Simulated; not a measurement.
# Ir8Ho8, PBE: a self-consistent calculation at fixed positions

Program: an electronic-structure code (development build), plane waves with its own PAW datasets. The cell is disordered. It was generated, and needn't be a real material.

## Input

Lengths are in Å, energies in eV and positions fractional. Keys for the starting density, mixing and convergence are left out.

```yaml
crystal:
  lattice:
    - [7.02388, -0.334619, -0.457059]
    - [1.036614, 6.532465, 0.351672]
    - [1.448044, -0.808667, 7.007423]
  atoms:
    - { symbol: Ir, position: [0.134279, 0.631795, 0.729693] }
    - { symbol: Ir, position: [0.788924, 0.787047, 0.547238] }
    - { symbol: Ir, position: [0.824882, 0.49421, 0.745841] }
    - { symbol: Ir, position: [0.512208, 0.590974, 0.636341] }
    - { symbol: Ir, position: [0.698001, 0.931094, 0.896123] }
    - { symbol: Ir, position: [0.205254, 0.163365, 0.231233] }
    - { symbol: Ir, position: [0.019742, 0.867326, 0.263529] }
    - { symbol: Ir, position: [0.694961, 0.791704, 0.2124] }
    - { symbol: Ho, position: [0.589817, 0.201991, 0.202467] }
    - { symbol: Ho, position: [0.353871, 0.622665, 0.29686] }
    - { symbol: Ho, position: [0.31605, 0.868834, 0.950879] }
    - { symbol: Ho, position: [0.655485, 0.18556, 0.604527] }
    - { symbol: Ho, position: [0.893424, 0.444964, 0.323649] }
    - { symbol: Ho, position: [0.200988, 0.995087, 0.57555] }
    - { symbol: Ho, position: [0.348567, 0.362749, 0.917524] }
    - { symbol: Ho, position: [0.97085, 0.184273, 0.948548] }
kpoints:
  mp_grid: { grid: [3, 3, 3], shift: [0.0, 0.5, 0.0] }
magnetization:
  spin_polarized: false
scf:
  occupations: { method: fermi_dirac }
  lower_state_search: "off"
hamiltonian:
  pseudopotentials: { kind: paw }
  xc: pbe
basis:
  ecutwfc: 420
```

## Result

- Free energy: -186017.2746 eV per cell, -11626.0797 eV per atom (its zero depends on the PAW datasets)
- Energy extrapolated to zero smearing: -186014.8790 eV per cell
- Valence electrons: 304
- k-points at the start of the run: 14
- Spin: not polarised

Electrons near each atom are the smooth valence density's integral over a sphere (radii in Å: Ir 1.40, Ho 1.40). The spheres may overlap, only waves up to 11 Å⁻¹ are summed, and the values aren't ionic charges.

| Atom | Electrons |
|---|---|
| Ir 1 | 16.07 |
| Ir 2 | 16.36 |
| Ir 3 | 16.25 |
| Ir 4 | 16.22 |
| Ir 5 | 16.12 |
| Ir 6 | 16.28 |
| Ir 7 | 16.25 |
| Ir 8 | 16.18 |
| Ho 9 | 19.33 |
| Ho 10 | 19.20 |
| Ho 11 | 19.33 |
| Ho 12 | 19.32 |
| Ho 13 | 19.25 |
| Ho 14 | 19.16 |
| Ho 15 | 19.29 |
| Ho 16 | 19.31 |

Long-wave Fourier components of the smooth valence density, as its integral over the cell times exp(-iG·r), in electrons:

| h k l | d, Å | Re | Im |
|---|---|---|---|
| 0 0 1 | 7.121 | 1.63 | -1.37 |
| 1 0 0 | 6.932 | -2.70 | 5.51 |
| 0 1 0 | 6.580 | 9.75 | 7.02 |
| 1 0 1 | 5.376 | -6.78 | -23.3 |
| 1 1 0 | 5.061 | 12.5 | -3.72 |
| 0 1 -1 | 4.941 | 20.3 | -12.4 |
| 0 1 1 | 4.731 | 13.0 | -30.2 |
| 1 0 -1 | 4.639 | -2.33 | -16.4 |
| 1 -1 0 | 4.528 | -0.13 | -5.25 |
| 1 1 1 | 4.276 | -7.93 | 8.71 |
| 1 -1 1 | 4.059 | -0.27 | 19.2 |
| 1 1 -1 | 3.989 | -7.44 | -2.35 |
| 1 -1 -1 | 3.621 | 4.16 | 38.5 |
| 0 0 2 | 3.560 | -34.0 | -0.26 |

This state isn't known to be the ground state.
